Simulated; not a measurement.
# S6As2Tl2, r2SCAN: a self-consistent calculation at fixed positions

Program: an electronic-structure code (development build), plane waves with its own PAW datasets. The cell is a known structure type with other elements put in, then strained and with its atoms displaced. It was generated, and needn't be a real material.

## Input

Lengths are in Å, energies in eV and positions fractional. Keys for the starting density, mixing and convergence are left out.

```yaml
crystal:
  lattice:
    - [-0.175116, 6.964618, -0.057265]
    - [4.153337, -3.620549, 4.6511]
    - [3.841909, 3.419008, -4.531217]
  atoms:
    - { symbol: S, position: [0.490903, 0.294718, 0.339058] }
    - { symbol: S, position: [0.511222, 0.704735, 0.705405] }
    - { symbol: As, position: [0.341306, 0.348325, 0.661723] }
    - { symbol: As, position: [0.641592, 0.659346, 0.356257] }
    - { symbol: Tl, position: [0.025375, 0.748583, 0.722932] }
    - { symbol: Tl, position: [0.958383, 0.268067, 0.282561] }
    - { symbol: S, position: [0.429041, 0.23631, 0.81614] }
    - { symbol: S, position: [0.965101, 0.232285, 0.8207] }
    - { symbol: S, position: [0.519417, 0.784904, 0.207468] }
    - { symbol: S, position: [0.055636, 0.757498, 0.189497] }
kpoints:
  mp_grid: { grid: [4, 3, 3], shift: [0.0, 0.0, 0.0] }
magnetization:
  spin_polarized: false
scf:
  occupations: { method: tetrahedron }
  lower_state_search: "off"
hamiltonian:
  pseudopotentials: { kind: paw }
  xc: r2scan
basis:
  ecutwfc: 500
```

## Result

- Free energy: -38080.7493 eV per cell, -3808.0749 eV per atom (its zero depends on the PAW datasets)
- Valence electrons: 92
- k-points at the start of the run: 19
- Spin: not polarised

Electrons near each atom are the smooth valence density's integral over a sphere (radii in Å: S 1.32, As 1.40, Tl 1.40). The spheres may overlap, only waves up to 11 Å⁻¹ are summed, and the values aren't ionic charges.

| Atom | Electrons |
|---|---|
| S 1 | 5.77 |
| S 2 | 5.60 |
| As 3 | 15.49 |
| As 4 | 14.57 |
| Tl 5 | 11.12 |
| Tl 6 | 11.14 |
| S 7 | 5.57 |
| S 8 | 5.42 |
| S 9 | 5.23 |
| S 10 | 5.17 |

Long-wave Fourier components of the smooth valence density, as its integral over the cell times exp(-iG·r), in electrons:

| h k l | d, Å | Re | Im |
|---|---|---|---|
| 0 1 0 | 6.097 | -16.6 | 0.27 |
| 0 0 1 | 5.923 | -15.8 | 1.18 |
| 1 -1 1 | 5.573 | -2.47 | 5.49 |
| 1 0 0 | 5.491 | -3.69 | -1.78 |
| 1 -1 0 | 5.380 | 22.5 | 1.81 |
| 1 0 1 | 5.120 | 29.4 | -0.74 |
| 0 1 -1 | 4.561 | 3.29 | -0.33 |
| 0 1 1 | 3.993 | 14.9 | -0.95 |
| 1 -2 1 | 3.534 | -8.96 | -0.15 |
| 2 -1 1 | 3.479 | 29.9 | 1.96 |
| 1 0 -1 | 3.426 | -9.42 | -1.75 |
| 1 1 0 | 3.418 | -4.05 | -0.56 |
| 1 -1 2 | 3.393 | -6.95 | 0.10 |
| 1 -2 0 | 3.338 | -20.7 | -0.82 |

This state isn't known to be the ground state.
